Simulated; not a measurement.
# Pd4Ca2, HSE06: a self-consistent calculation at fixed positions

Program: an electronic-structure code (development build), plane waves with its own PAW datasets. The cell is a known structure type with other elements put in, at an estimated volume. It was generated, and needn't be a real material.

## Input

Lengths are in Å, energies in eV and positions fractional. Keys for the starting density, mixing and convergence are left out.

```yaml
crystal:
  lattice:
    - [0.0, 3.81548907, 3.81548907]
    - [3.81548907, 0.0, 3.81548907]
    - [3.81548907, 3.81548907, 0.0]
  atoms:
    - { symbol: Pd, position: [0.625, 0.625, 0.625], spin: 1.0 }
    - { symbol: Pd, position: [0.125, 0.625, 0.625], spin: 1.0 }
    - { symbol: Pd, position: [0.625, 0.625, 0.125], spin: 1.0 }
    - { symbol: Pd, position: [0.625, 0.125, 0.625], spin: 1.0 }
    - { symbol: Ca, position: [0.0, 0.0, 0.0], spin: 0.0 }
    - { symbol: Ca, position: [0.25, 0.25, 0.25], spin: 0.0 }
kpoints:
  mp_grid: { grid: [2, 2, 2], shift: [0, 0, 0] }
magnetization:
  spin_polarized: true
scf:
  occupations: { method: fermi_dirac }
hamiltonian:
  pseudopotentials: { kind: paw }
  xc: hse06
basis:
  ecutwfc: 420
```

## Result

The hybrid ran on the mesh above. Its free energy and density were then corrected to a 4×4×4 mesh, by adding the change that a PBE run showed between the two meshes.

- Free energy: -31541.2390 eV per cell, -5256.8732 eV per atom (its zero depends on the PAW datasets)
- Valence electrons: 92
- k-points at the start of the run: 3
- Spin: collinear, with every site's spin moment under 0.01 μB

Electrons near each atom are the smooth valence density's integral over a sphere (radii in Å: Pd 1.40, Ca 1.40). The spheres may overlap, only waves up to 11 Å⁻¹ are summed, and the values aren't ionic charges.

| Atom | Electrons |
|---|---|
| Pd 1 | 17.43 |
| Pd 2 | 17.43 |
| Pd 3 | 17.43 |
| Pd 4 | 17.43 |
| Ca 5 | 8.44 |
| Ca 6 | 8.44 |

Long-wave Fourier components of the smooth valence density, as its integral over the cell times exp(-iG·r), in electrons:

| h k l | d, Å | Re | Im |
|---|---|---|---|
| 0 0 1 | 4.406 | -13.5 | 13.5 |
| 0 1 0 | 4.406 | -13.5 | 13.5 |
| 1 0 0 | 4.406 | -13.5 | 13.5 |
| 1 1 1 | 4.406 | -13.5 | -13.5 |
| 0 1 -1 | 2.698 | 10.1 | 0.00 |
| 1 0 -1 | 2.698 | 10.1 | 0.00 |
| 1 1 2 | 2.698 | 10.1 | 0.00 |
| 1 -1 0 | 2.698 | 10.1 | 0.00 |
| 1 2 1 | 2.698 | 10.1 | 0.00 |
| 2 1 1 | 2.698 | 10.1 | 0.00 |
| 0 1 2 | 2.301 | 17.0 | 17.0 |
| 0 2 1 | 2.301 | 17.0 | 17.0 |
| 1 0 2 | 2.301 | 17.0 | 17.0 |
| 1 1 -1 | 2.301 | 17.0 | -17.0 |

This state isn't known to be the ground state.
